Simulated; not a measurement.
# LuGe, a composed functional: a self-consistent calculation at fixed positions

Program: an electronic-structure code (development build), plane waves with its own PAW datasets. The cell is a known structure type with other elements put in, then strained and with its atoms displaced. It was generated, and needn't be a real material.

## Input

Lengths are in Å, energies in eV and positions fractional. Keys for the starting density, mixing and convergence are left out.

```yaml
crystal:
  lattice:
    - [0.017897, 2.876902, 2.885043]
    - [2.876681, 0.033626, 2.869315]
    - [2.918383, 2.902877, -0.008077]
  atoms:
    - { symbol: Lu, position: [0.045962, 0.928403, 0.978686] }
    - { symbol: Ge, position: [0.520509, 0.530493, 0.43315] }
kpoints:
  mp_grid: { grid: [5, 6, 5], shift: [0.5, 0.5, 0.5] }
magnetization:
  spin_polarized: false
scf:
  occupations: { method: methfessel_paxton, width: 0.0863 }
  lower_state_search: "off"
hamiltonian:
  pseudopotentials: { kind: paw }
  xc: { exchange: { b88: 0.37, rpw86: 0.63 }, correlation: vwn5 }
basis:
  ecutwfc: 420
```

## Result

- Free energy: -19228.5923 eV per cell, -9614.2961 eV per atom (its zero depends on the PAW datasets)
- Energy extrapolated to zero smearing: -19228.5922 eV per cell
- Valence electrons: 39
- k-points at the start of the run: 75
- Spin: not polarised

Electrons near each atom are the smooth valence density's integral over a sphere (radii in Å: Lu 1.40, Ge 1.40). The spheres may overlap, only waves up to 11 Å⁻¹ are summed, and the values aren't ionic charges.

| Atom | Electrons |
|---|---|
| Lu 1 | 22.97 |
| Ge 2 | 13.16 |

Long-wave Fourier components of the smooth valence density, as its integral over the cell times exp(-iG·r), in electrons:

| h k l | d, Å | Re | Im |
|---|---|---|---|
| 0 0 1 | 3.356 | 8.61 | -1.81 |
| 1 1 1 | 3.343 | 7.11 | 4.28 |
| 1 0 0 | 3.316 | 7.15 | -3.85 |
| 0 1 0 | 3.292 | 6.16 | 9.85 |
| 0 1 1 | 2.888 | 23.3 | 11.4 |
| 1 1 0 | 2.881 | 25.6 | -0.34 |
| 1 0 1 | 2.873 | 25.6 | 0.17 |
| 1 1 2 | 2.058 | 18.2 | 9.06 |
| 1 0 -1 | 2.048 | 18.1 | -9.15 |
| 2 1 1 | 2.037 | 20.2 | -0.14 |
| 0 1 -1 | 2.031 | 18.2 | -0.27 |
| 1 2 1 | 2.031 | 16.7 | 7.97 |
| 1 -1 0 | 2.016 | 16.7 | -8.06 |
| 0 1 2 | 1.754 | 3.02 | 3.20 |

This state isn't known to be the ground state.
